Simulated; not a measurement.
# BiKO6Li6, a composed functional: a self-consistent calculation at fixed positions

Program: an electronic-structure code (development build), plane waves with its own PAW datasets. The cell is strained, with displaced atoms. It was generated, and needn't be a real material.

## Input

Lengths are in Å, energies in eV and positions fractional. Keys for the starting density, mixing and convergence are left out.

```yaml
crystal:
  lattice:
    - [4.150395, 2.468951, 2.378018]
    - [-4.069423, 2.396111, 2.310661]
    - [-0.022595, -4.812903, 2.292221]
  atoms:
    - { symbol: Bi, position: [0.972022, 0.018279, 0.972214] }
    - { symbol: K, position: [0.516037, 0.535809, 0.532052] }
    - { symbol: O, position: [0.304084, 0.914217, 0.276363] }
    - { symbol: O, position: [0.290804, 0.279411, 0.918065] }
    - { symbol: O, position: [0.885456, 0.279538, 0.260108] }
    - { symbol: O, position: [0.70889, 0.082096, 0.730325] }
    - { symbol: O, position: [0.087837, 0.729347, 0.718768] }
    - { symbol: O, position: [0.732844, 0.724669, 0.071578] }
    - { symbol: Li, position: [0.685283, 0.339277, 0.981957] }
    - { symbol: Li, position: [0.99718, 0.669764, 0.35463] }
    - { symbol: Li, position: [0.339313, 0.965802, 0.63316] }
    - { symbol: Li, position: [0.31597, 0.642426, 0.990253] }
    - { symbol: Li, position: [0.006684, 0.348027, 0.673254] }
    - { symbol: Li, position: [0.664899, 0.002782, 0.361876] }
kpoints:
  mp_grid: { grid: [4, 4, 4], shift: [0.5, 0.0, 0.5] }
magnetization:
  spin_polarized: false
scf:
  occupations: { method: gaussian, width: 0.0128 }
  lower_state_search: "off"
hamiltonian:
  pseudopotentials: { kind: paw }
  xc: { exchange: pbe, correlation: pbe }
basis:
  ecutwfc: 420
```

## Result

- Free energy: -18572.9515 eV per cell, -1326.6394 eV per atom (its zero depends on the PAW datasets)
- Energy extrapolated to zero smearing: -18572.9515 eV per cell
- Valence electrons: 78
- k-points at the start of the run: 32
- Spin: not polarised

Electrons near each atom are the smooth valence density's integral over a sphere (radii in Å: Bi 1.40, K 1.40, O 0.95, Li 1.40). The spheres may overlap, only waves up to 11 Å⁻¹ are summed, and the values aren't ionic charges.

| Atom | Electrons |
|---|---|
| Bi 1 | 13.65 |
| K 2 | 7.91 |
| O 3 | 5.68 |
| O 4 | 5.71 |
| O 5 | 5.76 |
| O 6 | 5.93 |
| O 7 | 5.77 |
| O 8 | 5.72 |
| Li 9 | 4.92 |
| Li 10 | 4.07 |
| Li 11 | 4.33 |
| Li 12 | 4.25 |
| Li 13 | 3.84 |
| Li 14 | 4.18 |

Long-wave Fourier components of the smooth valence density, as the integral over the cell of the density times exp(-iG·r), in electrons:

| h k l | d, Å | Re | Im |
|---|---|---|---|
| 1 0 0 | 5.067 | 8.22 | 3.58 |
| 0 0 1 | 4.990 | 10.2 | 4.05 |
| 0 1 0 | 4.958 | 9.84 | 0.96 |
| 1 0 -1 | 4.196 | 7.67 | 1.03 |
| 0 1 -1 | 4.132 | 6.51 | -4.08 |
| 1 -1 0 | 4.109 | 3.95 | 2.82 |
| 1 1 -1 | 3.234 | 14.1 | 0.07 |
| 1 -1 -1 | 3.172 | 14.2 | -1.14 |
| 1 -1 1 | 3.172 | 12.7 | 5.31 |
| 1 1 0 | 3.162 | 10.8 | -0.04 |
| 1 0 1 | 3.140 | 11.6 | 2.45 |
| 0 1 1 | 3.114 | 8.98 | -3.23 |
| 2 0 -1 | 2.570 | -15.9 | 1.55 |
| 1 0 -2 | 2.540 | -9.35 | -1.29 |

This state isn't known to be the ground state.
